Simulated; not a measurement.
# Ge4Mn4Dy4, r2SCAN: a self-consistent calculation at fixed positions

Program: an electronic-structure code (development build), plane waves with its own PAW datasets. The cell is a slab in vacuum. It was generated, and needn't be a real material.

## Input

Lengths are in Å, energies in eV and positions fractional. Keys for the starting density, mixing and convergence are left out.

```yaml
crystal:
  lattice:
    - [6.904444, 0.0, 0.0]
    - [-0.124502, -9.274625, 0.0]
    - [0.0, 0.0, 19.76545998]
  atoms:
    - { symbol: Ge, position: [0.281055, 0.421666, 0.43851016] }
    - { symbol: Ge, position: [0.22078, 0.886582, 0.44016449] }
    - { symbol: Ge, position: [0.779817, 0.227409, 0.48973332] }
    - { symbol: Ge, position: [0.707162, 0.724864, 0.4843553] }
    - { symbol: Mn, position: [0.11991, 0.176485, 0.49721078] }
    - { symbol: Mn, position: [0.410903, 0.687729, 0.50257711] }
    - { symbol: Mn, position: [0.625001, 0.445505, 0.43528335] }
    - { symbol: Mn, position: [0.876677, 0.947191, 0.43004312] }
    - { symbol: Dy, position: [0.032246, 0.870871, 0.56487783] }
    - { symbol: Dy, position: [0.464147, 0.370225, 0.56995688] }
    - { symbol: Dy, position: [0.538266, 0.970445, 0.54373151] }
    - { symbol: Dy, position: [0.00276, 0.479626, 0.54512946] }
kpoints:
  mp_grid: { grid: [3, 2, 1], shift: [0.5, 0.0, 0.0] }
magnetization:
  spin_polarized: false
scf:
  occupations: { method: fermi_dirac, width: 0.0857 }
hamiltonian:
  pseudopotentials: { kind: paw }
  xc: r2scan
efield:
  axis: 3
  dipole_correction: true
basis:
  ecutwfc: 500
```

## Result

- Free energy: -75266.2527 eV per cell, -6272.1877 eV per atom (its zero depends on the PAW datasets)
- Energy extrapolated to zero smearing: -75265.5632 eV per cell
- Valence electrons: 196
- k-points at the start of the run: 4
- Spin: not polarised

Electrons near each atom are the smooth valence density's integral over a sphere (radii in Å: Ge 1.40, Mn 1.40, Dy 1.40). The spheres may overlap, only waves up to 11 Å⁻¹ are summed, and the values aren't ionic charges.

| Atom | Electrons |
|---|---|
| Ge 1 | 12.86 |
| Ge 2 | 12.85 |
| Ge 3 | 12.98 |
| Ge 4 | 13.26 |
| Mn 5 | 14.13 |
| Mn 6 | 14.52 |
| Mn 7 | 14.19 |
| Mn 8 | 14.13 |
| Dy 9 | 17.84 |
| Dy 10 | 17.81 |
| Dy 11 | 17.83 |
| Dy 12 | 17.79 |

Long-wave Fourier components of the smooth valence density, as the integral over the cell of the density times exp(-iG·r), in electrons:

| h k l | d, Å | Re | Im |
|---|---|---|---|
| 0 0 1 | 19.765 | -184 | 2.15 |
| 0 0 2 | 9.883 | 151 | -3.69 |
| 0 1 0 | 9.275 | -1.04 | 3.71 |
| 0 1 1 | 8.396 | 1.86 | -3.90 |
| 0 1 -1 | 8.396 | -0.20 | -3.24 |
| 1 0 0 | 6.904 | -2.17 | -1.62 |
| 0 1 2 | 6.763 | -1.93 | 3.51 |
| 0 1 -2 | 6.763 | 1.41 | 2.82 |
| 0 0 3 | 6.588 | -106 | 4.51 |
| 1 0 1 | 6.518 | 4.65 | 0.31 |
| 1 0 -1 | 6.518 | -0.45 | 1.55 |
| 1 0 2 | 5.660 | -6.39 | 1.78 |
| 1 0 -2 | 5.660 | 2.55 | 0.05 |
| 1 -1 0 | 5.574 | 21.1 | 1.70 |

This state isn't known to be the ground state. Spin polarisation was switched off, and a magnetic state may lie much lower.
